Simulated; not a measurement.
# O4F8, r2SCAN: a self-consistent calculation at fixed positions

Program: an electronic-structure code (development build), plane waves with its own PAW datasets. The cell is a known structure type with other elements put in, at an estimated volume, with no exact symmetry. It was generated, and needn't be a real material.

## Input

Lengths are in Å, energies in eV and positions fractional. Keys for the starting density, mixing and convergence are left out.

```yaml
crystal:
  lattice:
    - [-0.06532395, 5.48095209, 0.11895533]
    - [5.29154124, -0.06532395, -0.01227475]
    - [2.62203887, 2.62126663, -3.71457557]
  atoms:
    - { symbol: O, position: [0.350796, 0.110045, 0.794414] }
    - { symbol: O, position: [0.102079, 0.365786, 0.274243] }
    - { symbol: O, position: [0.653226, 0.887407, 0.209446] }
    - { symbol: O, position: [0.899393, 0.658516, 0.697267] }
    - { symbol: F, position: [0.601259, 0.207029, 0.609977] }
    - { symbol: F, position: [0.225874, 0.282509, 0.120731] }
    - { symbol: F, position: [0.296926, 0.206738, 0.582116] }
    - { symbol: F, position: [0.207029, 0.578253, 0.085045] }
    - { symbol: F, position: [0.3797, 0.809739, 0.387302] }
    - { symbol: F, position: [0.820954, 0.353298, 0.890126] }
    - { symbol: F, position: [0.709932, 0.795154, 0.413847] }
    - { symbol: F, position: [0.798625, 0.703872, 0.880122] }
kpoints:
  mp_grid: { grid: [4, 4, 5], shift: [0.0, 0.5, 0.5] }
magnetization:
  spin_polarized: false
scf:
  occupations: { method: fermi_dirac }
  lower_state_search: "off"
hamiltonian:
  pseudopotentials: { kind: paw }
  xc: r2scan
basis:
  ecutwfc: 500
```

## Result

- Free energy: -8686.7563 eV per cell, -723.8964 eV per atom (its zero depends on the PAW datasets)
- Energy extrapolated to zero smearing: -8686.7563 eV per cell
- Valence electrons: 80
- k-points at the start of the run: 40
- Spin: not polarised

Electrons near each atom are the smooth valence density's integral over a sphere (radii in Å: O 0.95, F 0.96). The spheres may overlap, only waves up to 11 Å⁻¹ are summed, and the values aren't ionic charges.

| Atom | Electrons |
|---|---|
| O 1 | 7.30 |
| O 2 | 9.03 |
| O 3 | 6.98 |
| O 4 | 7.56 |
| F 5 | 7.46 |
| F 6 | 7.88 |
| F 7 | 7.38 |
| F 8 | 8.48 |
| F 9 | 7.11 |
| F 10 | 6.96 |
| F 11 | 7.42 |
| F 12 | 7.96 |

Long-wave Fourier components of the smooth valence density, as its integral over the cell times exp(-iG·r), in electrons:

| h k l | d, Å | Re | Im |
|---|---|---|---|
| 1 0 0 | 4.526 | -3.29 | -1.11 |
| 1 0 1 | 4.338 | 0.16 | -0.20 |
| 0 1 1 | 4.337 | -3.52 | -1.67 |
| 0 1 0 | 4.321 | -3.12 | -1.94 |
| 1 -1 0 | 3.851 | 1.11 | 0.53 |
| 0 0 1 | 3.765 | -0.76 | 0.28 |
| 1 1 1 | 3.760 | 0.37 | 1.97 |
| 1 -1 -1 | 2.740 | -27.4 | 4.23 |
| 2 0 1 | 2.738 | -25.3 | 2.61 |
| 1 1 0 | 2.698 | -27.5 | 1.55 |
| 1 -1 1 | 2.647 | 24.8 | 1.92 |
| 0 2 1 | 2.645 | 27.8 | -3.71 |
| 1 1 2 | 2.624 | 28.1 | 3.70 |
| 2 -1 0 | 2.364 | 7.03 | 0.67 |

This state isn't known to be the ground state.
